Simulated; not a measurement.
# B4Co4Nd2, r2SCAN: a self-consistent calculation at fixed positions

Program: an electronic-structure code (development build), plane waves with its own PAW datasets. The cell matches entry 1510998 of the Crystallography Open Database, at 0.970 times its volume per atom.

## Input

Lengths are in Å, energies in eV and positions fractional. Keys for the starting density, mixing and convergence are left out.

```yaml
crystal:
  lattice:
    - [-3.64433344, 3.64433344, 9.84890766]
    - [1.82216672, -1.82216672, 4.92445383]
    - [1.82216672, 1.82216672, -4.92445383]
  atoms:
    - { symbol: B, position: [0.1875, 0.375, 0.0] }
    - { symbol: B, position: [0.6875, 0.375, 0.0] }
    - { symbol: B, position: [0.3125, 0.625, 0.0] }
    - { symbol: B, position: [0.8125, 0.625, 0.0] }
    - { symbol: Co, position: [0.375, 0.25, 0.5], spin: 3.0 }
    - { symbol: Co, position: [0.875, 0.25, 0.5], spin: 3.0 }
    - { symbol: Co, position: [0.125, 0.75, 0.5], spin: 3.0 }
    - { symbol: Co, position: [0.625, 0.75, 0.5], spin: 3.0 }
    - { symbol: Nd, position: [0.0, 0.0, 0.0], spin: 3.0 }
    - { symbol: Nd, position: [0.5, 0.0, 0.0], spin: 3.0 }
kpoints:
  mp_grid: { grid: [3, 5, 7], shift: [0.0, 0.0, 0.0] }
magnetization:
  spin_polarized: true
scf:
  occupations: { method: fermi_dirac }
hamiltonian:
  pseudopotentials: { kind: paw }
  xc: r2scan
basis:
  ecutwfc: 500
```

## Result

- Free energy: -35844.8852 eV per cell, -3584.4885 eV per atom (its zero depends on the PAW datasets)
- Energy extrapolated to zero smearing: -35844.7821 eV per cell
- Valence electrons: 108
- k-points at the start of the run: 53 (the crystal's symmetry wasn't imposed)
- Spin: collinear
- Total spin moment of the cell: about 6.0 μB

Electrons near each atom are the smooth valence density's integral over a sphere (radii in Å: B 1.15, Co 1.39, Nd 1.40). The spheres may overlap, only waves up to 11 Å⁻¹ are summed, and the values aren't ionic charges. The spin moments are the program's own, from other spheres that don't overlap.

| Atom | Electrons | Spin moment, μB |
|---|---|---|
| B 1 | 2.69 | 0.03 |
| B 2 | 2.69 | -0.03 |
| B 3 | 2.69 | -0.03 |
| B 4 | 2.69 | 0.03 |
| Co 5 | 17.03 | 0.57 |
| Co 6 | 17.02 | -0.76 |
| Co 7 | 17.02 | -0.76 |
| Co 8 | 17.03 | 0.57 |
| Nd 9 | 11.61 | 3.02 |
| Nd 10 | 11.61 | 3.02 |

Long-wave Fourier components of the smooth valence density, as its integral over the cell times exp(-iG·r), in electrons:

| h k l | d, Å | Re | Im |
|---|---|---|---|
| 2 1 -1 | 4.925 | -40.0 | 0.00 |
| 2 0 -1 | 3.418 | 10.5 | 0.00 |
| 0 1 0 | 3.418 | 10.5 | 0.00 |
| 0 1 -1 | 3.418 | 10.5 | 0.00 |
| 2 0 0 | 3.418 | 10.5 | 0.00 |
| 0 0 1 | 2.577 | -31.6 | 0.00 |
| 2 -1 0 | 2.577 | -31.6 | 0.00 |
| 4 2 -2 | 2.462 | 50.6 | 0.00 |
| 4 1 -2 | 2.439 | 12.1 | 0.00 |
| 2 2 -2 | 2.439 | 12.1 | 0.00 |
| 2 2 -1 | 2.439 | 12.1 | 0.00 |
| 4 1 -1 | 2.439 | 12.1 | 0.00 |
| 0 2 -1 | 2.283 | 50.9 | 0.00 |
| 2 1 -2 | 2.283 | 50.9 | 0.00 |

This state isn't known to be the ground state. An open f shell has many self-consistent states, and a run often ends in a higher one.
